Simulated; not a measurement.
# MoBaFe2O5, r2SCAN: a self-consistent calculation at fixed positions

Program: an electronic-structure code (development build), plane waves with its own PAW datasets. The cell is a known structure type with other elements put in, then strained and with its atoms displaced. It was generated, and needn't be a real material.

## Input

Lengths are in Å, energies in eV and positions fractional. Keys for the starting density, mixing and convergence are left out.

```yaml
crystal:
  lattice:
    - [3.813233, -0.0946, -0.085307]
    - [-0.094248, 3.793791, 0.063537]
    - [-0.164206, 0.122758, 7.41128]
  atoms:
    - { symbol: Mo, position: [0.988454, 0.012854, 0.505918], spin: 2.0 }
    - { symbol: Ba, position: [0.026889, 0.001515, 0.976062], spin: 0.0 }
    - { symbol: Fe, position: [0.515748, 0.523945, 0.234744], spin: 4.0 }
    - { symbol: Fe, position: [0.48475, 0.501667, 0.744866], spin: 4.0 }
    - { symbol: O, position: [0.528258, 0.50775, 0.005954], spin: 0.0 }
    - { symbol: O, position: [0.506342, 0.987985, 0.305646], spin: 0.0 }
    - { symbol: O, position: [0.509482, 0.965891, 0.696831], spin: 0.0 }
    - { symbol: O, position: [0.012734, 0.484056, 0.316804], spin: 0.0 }
    - { symbol: O, position: [0.974327, 0.459926, 0.729829], spin: 0.0 }
kpoints:
  mp_grid: { grid: [5, 5, 3], shift: [0.0, 0.0, 0.5] }
magnetization:
  spin_polarized: true
scf:
  occupations: { method: fermi_dirac, width: 0.0137 }
hamiltonian:
  pseudopotentials: { kind: paw }
  xc: r2scan
basis:
  ecutwfc: 500
```

## Result

- Free energy: -22747.3796 eV per cell, -2527.4866 eV per atom (its zero depends on the PAW datasets)
- Energy extrapolated to zero smearing: -22747.3787 eV per cell
- Valence electrons: 86
- k-points at the start of the run: 38
- Spin: collinear
- Total spin moment of the cell: about 5.7 μB

Electrons near each atom are the smooth valence density's integral over a sphere (radii in Å: Mo 1.40, Ba 1.40, Fe 1.40, O 0.95). The spheres may overlap, only waves up to 11 Å⁻¹ are summed, and the values aren't ionic charges. The spin moments are the program's own, from other spheres that don't overlap.

| Atom | Electrons | Spin moment, μB |
|---|---|---|
| Mo 1 | 12.13 | -1.91 |
| Ba 2 | 7.51 | -0.01 |
| Fe 3 | 16.69 | 3.34 |
| Fe 4 | 16.65 | 3.07 |
| O 5 | 5.89 | 0.27 |
| O 6 | 5.73 | 0.20 |
| O 7 | 5.78 | 0.14 |
| O 8 | 5.70 | 0.18 |
| O 9 | 5.78 | 0.15 |

Long-wave Fourier components of the smooth valence density, as its integral over the cell times exp(-iG·r), in electrons:

| h k l | d, Å | Re | Im |
|---|---|---|---|
| 0 0 1 | 7.403 | -4.57 | 2.01 |
| 1 0 0 | 3.807 | -16.0 | 1.68 |
| 0 1 0 | 3.789 | -15.9 | 1.16 |
| 0 0 2 | 3.701 | -22.0 | -0.18 |
| 1 0 -1 | 3.447 | -10.6 | -1.80 |
| 0 1 1 | 3.417 | -8.79 | 1.51 |
| 0 1 -1 | 3.330 | -12.4 | 0.42 |
| 1 0 1 | 3.328 | -8.00 | 0.94 |
| 1 -1 0 | 2.753 | 18.6 | 4.60 |
| 1 0 -2 | 2.713 | 25.1 | -5.29 |
| 0 1 2 | 2.691 | 27.0 | -0.31 |
| 1 -1 -1 | 2.627 | 6.58 | -3.09 |
| 1 1 0 | 2.623 | 17.6 | -5.65 |
| 0 1 -2 | 2.607 | 24.9 | -2.99 |

This state isn't known to be the ground state.
